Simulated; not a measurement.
# Mg8In4, a composed functional: a self-consistent calculation at fixed positions

Program: an electronic-structure code (development build), plane waves with its own PAW datasets. The cell is a known structure type with other elements put in, then strained and with its atoms displaced. It was generated, and needn't be a real material.

## Input

Lengths are in Å, energies in eV and positions fractional. Keys for the starting density, mixing and convergence are left out.

```yaml
crystal:
  lattice:
    - [6.401594, -0.016073, 0.044868]
    - [-3.214716, 5.481532, 0.04021]
    - [0.072696, 0.117199, 10.210781]
  atoms:
    - { symbol: Mg, position: [0.823461, 0.601176, 0.253765] }
    - { symbol: Mg, position: [0.079996, 0.84694, 0.72545] }
    - { symbol: Mg, position: [0.341522, 0.191051, 0.246974] }
    - { symbol: Mg, position: [0.240482, 0.342407, 0.748735] }
    - { symbol: Mg, position: [0.817788, 0.151689, 0.220828] }
    - { symbol: Mg, position: [0.66255, 0.814621, 0.732836] }
    - { symbol: In, position: [0.419477, 0.717988, 0.06357] }
    - { symbol: In, position: [0.64482, 0.313456, 0.582737] }
    - { symbol: In, position: [0.287995, 0.650341, 0.482946] }
    - { symbol: In, position: [0.623076, 0.323346, 0.934837] }
    - { symbol: Mg, position: [0.9196, 0.922341, 0.004745] }
    - { symbol: Mg, position: [0.042489, 0.012101, 0.465368] }
kpoints:
  mp_grid: { grid: [3, 4, 2], shift: [0.5, 0.0, 0.0] }
magnetization:
  spin_polarized: false
scf:
  occupations: { method: fermi_dirac, width: 0.0377 }
  lower_state_search: "off"
hamiltonian:
  pseudopotentials: { kind: paw }
  xc: { exchange: pbe, correlation: vwn5 }
basis:
  ecutwfc: 420
```

## Result

- Free energy: -38104.3092 eV per cell, -3175.3591 eV per atom (its zero depends on the PAW datasets)
- Energy extrapolated to zero smearing: -38104.2930 eV per cell
- Valence electrons: 132
- k-points at the start of the run: 14
- Spin: not polarised

Electrons near each atom are the smooth valence density's integral over a sphere (radii in Å: Mg 1.40, In 1.40). The spheres may overlap, only waves up to 11 Å⁻¹ are summed, and the values aren't ionic charges.

| Atom | Electrons |
|---|---|
| Mg 1 | 8.83 |
| Mg 2 | 8.92 |
| Mg 3 | 8.83 |
| Mg 4 | 8.84 |
| Mg 5 | 8.84 |
| Mg 6 | 8.88 |
| In 7 | 11.38 |
| In 8 | 11.35 |
| In 9 | 11.34 |
| In 10 | 11.34 |
| Mg 11 | 8.87 |
| Mg 12 | 8.85 |

Long-wave Fourier components of the smooth valence density, as the integral over the cell of the density times exp(-iG·r), in electrons:

| h k l | d, Å | Re | Im |
|---|---|---|---|
| 0 0 1 | 10.208 | -0.95 | 2.54 |
| 1 -1 0 | 5.538 | 13.7 | -7.17 |
| 1 0 0 | 5.513 | -3.93 | 5.24 |
| 0 1 0 | 5.472 | 3.77 | 0.98 |
| 0 0 2 | 5.104 | -3.83 | -11.2 |
| 1 0 1 | 4.900 | -4.91 | 8.78 |
| 0 1 1 | 4.870 | -1.34 | 0.02 |
| 1 -1 1 | 4.869 | 5.25 | 10.2 |
| 1 -1 -1 | 4.867 | 3.06 | -2.77 |
| 1 0 -1 | 4.803 | -11.0 | 15.6 |
| 0 1 -1 | 4.777 | 6.63 | 3.99 |
| 1 0 2 | 3.791 | -2.93 | 1.95 |
| 0 1 2 | 3.776 | 3.80 | 7.84 |
| 1 -1 2 | 3.755 | -4.32 | 11.0 |

This state isn't known to be the ground state.
